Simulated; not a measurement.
# Si2Mo2PrC, PBE: a self-consistent calculation at fixed positions

Program: an electronic-structure code (development build), plane waves with its own PAW datasets. The cell is disordered. It was generated, and needn't be a real material.

## Input

Lengths are in Å, energies in eV and positions fractional. Keys for the starting density, mixing and convergence are left out.

```yaml
crystal:
  lattice:
    - [4.431201, 0.056102, -0.273168]
    - [-0.492059, 4.821582, -1.258096]
    - [0.200835, 0.39615, 4.717516]
  atoms:
    - { symbol: Si, position: [0.810749, 0.50413, 0.496787] }
    - { symbol: Si, position: [0.413595, 0.179644, 0.944834] }
    - { symbol: Mo, position: [0.301084, 0.317357, 0.468994] }
    - { symbol: Mo, position: [0.84449, 0.004036, 0.640528] }
    - { symbol: Pr, position: [0.093296, 0.645427, 0.027826] }
    - { symbol: C, position: [0.544536, 0.962032, 0.242514] }
kpoints:
  mp_grid: { grid: [4, 4, 4], shift: [0.0, 0.5, 0.5] }
magnetization:
  spin_polarized: false
scf:
  occupations: { method: fermi_dirac }
  lower_state_search: "off"
hamiltonian:
  pseudopotentials: { kind: paw }
  xc: pbe
basis:
  ecutwfc: 420
```

## Result

- Free energy: -18366.1086 eV per cell, -3061.0181 eV per atom (its zero depends on the PAW datasets)
- Energy extrapolated to zero smearing: -18365.9118 eV per cell
- Valence electrons: 53
- k-points at the start of the run: 32
- Spin: not polarised

Electrons near each atom are the smooth valence density's integral over a sphere (radii in Å: Si 1.40, Mo 1.40, Pr 1.40, C 1.06). The spheres may overlap, only waves up to 11 Å⁻¹ are summed, and the values aren't ionic charges.

| Atom | Electrons |
|---|---|
| Si 1 | 3.85 |
| Si 2 | 3.74 |
| Mo 3 | 12.97 |
| Mo 4 | 12.69 |
| Pr 5 | 10.65 |
| C 6 | 3.57 |

Long-wave Fourier components of the smooth valence density, as its integral over the cell times exp(-iG·r), in electrons:

| h k l | d, Å | Re | Im |
|---|---|---|---|
| 0 1 0 | 4.917 | 2.57 | -4.50 |
| 0 0 1 | 4.664 | -8.69 | 2.20 |
| 1 0 0 | 4.427 | 5.60 | -4.22 |
| 0 1 -1 | 3.726 | -4.70 | 6.44 |
| 1 -1 0 | 3.420 | 4.46 | 4.61 |
| 1 0 -1 | 3.261 | 9.58 | -7.17 |
| 1 1 0 | 3.174 | -5.83 | 17.8 |
| 1 0 1 | 3.163 | -3.46 | 3.34 |
| 0 1 1 | 3.121 | -3.07 | 16.2 |
| 1 -1 1 | 2.897 | -17.8 | -1.71 |
| 1 1 -1 | 2.807 | 4.59 | -8.36 |
| 1 -1 -1 | 2.637 | -9.56 | -9.43 |
| 1 1 1 | 2.473 | -0.80 | 2.73 |
| 0 2 0 | 2.459 | 2.58 | 0.91 |

This state isn't known to be the ground state.
